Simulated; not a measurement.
# CaAl2Cu2, a composed functional: a self-consistent calculation at fixed positions

Program: an electronic-structure code (development build), plane waves with its own PAW datasets. The cell is a known structure type with other elements put in, at an estimated volume. It was generated, and needn't be a real material.

## Input

Lengths are in Å, energies in eV and positions fractional. Keys for the starting density, mixing and convergence are left out.

```yaml
crystal:
  lattice:
    - [4.043198, 0.0, 0.0]
    - [-2.021599, 3.501517, 0.0]
    - [0.0, 0.0, 6.948639]
  atoms:
    - { symbol: Ca, position: [0.0, 0.0, 0.0] }
    - { symbol: Al, position: [0.3333, 0.6667, 0.6293] }
    - { symbol: Al, position: [0.6667, 0.3333, 0.3707] }
    - { symbol: Cu, position: [0.3333, 0.6667, 0.26217], spin: 1.0 }
    - { symbol: Cu, position: [0.6667, 0.3333, 0.73783], spin: 1.0 }
kpoints:
  mp_grid: { grid: [3, 3, 2], shift: [0, 0, 0] }
magnetization:
  spin_polarized: true
scf:
  occupations: { method: cold, width: 0.0225 }
hamiltonian:
  pseudopotentials: { kind: paw }
  xc:
    exchange: pbe
    correlation: pbe
    exx: { coeff: 0.382, omega: 0.173 }
basis:
  ecutwfc: 420
```

## Result

The hybrid ran on the mesh above. Its free energy and density were then corrected to a 5×5×3 mesh, by adding the change that a PBE run showed between the two meshes.

- Free energy: -16141.4690 eV per cell, -3228.2938 eV per atom (its zero depends on the PAW datasets)
- Valence electrons: 54
- k-points at the start of the run: 8
- Spin: collinear
- Total spin moment of the cell: about 0.1 μB

Electrons near each atom are the smooth valence density's integral over a sphere (radii in Å: Ca 1.40, Al 1.40, Cu 1.40). The spheres may overlap, only waves up to 11 Å⁻¹ are summed, and the values aren't ionic charges. The spin moments are the program's own, from other spheres that don't overlap.

| Atom | Electrons | Spin moment, μB |
|---|---|---|
| Ca 1 | 8.36 | 0.07 |
| Al 2 | 2.10 | 0.02 |
| Al 3 | 2.10 | 0.02 |
| Cu 4 | 18.73 | 0.04 |
| Cu 5 | 18.73 | 0.04 |

Long-wave Fourier components of the smooth valence density, as its integral over the cell times exp(-iG·r), in electrons:

| h k l | d, Å | Re | Im |
|---|---|---|---|
| 0 0 1 | 6.949 | 2.83 | 0.00 |
| 1 0 0 | 3.502 | -10.1 | 0.00 |
| 0 1 0 | 3.502 | -10.1 | 0.00 |
| 1 -1 0 | 3.502 | -10.1 | 0.00 |
| 0 0 2 | 3.474 | -24.7 | 0.00 |
| 1 0 1 | 3.127 | -17.8 | 0.00 |
| 1 0 -1 | 3.127 | 32.2 | 0.00 |
| 0 1 1 | 3.127 | 32.2 | 0.00 |
| 0 1 -1 | 3.127 | -17.8 | 0.00 |
| 1 -1 1 | 3.127 | 32.2 | 0.00 |
| 1 -1 -1 | 3.127 | -17.8 | 0.00 |
| 0 1 2 | 2.466 | 14.3 | 0.00 |
| 0 1 -2 | 2.466 | 21.2 | 0.00 |
| 1 0 2 | 2.466 | 21.2 | 0.00 |

This state isn't known to be the ground state.
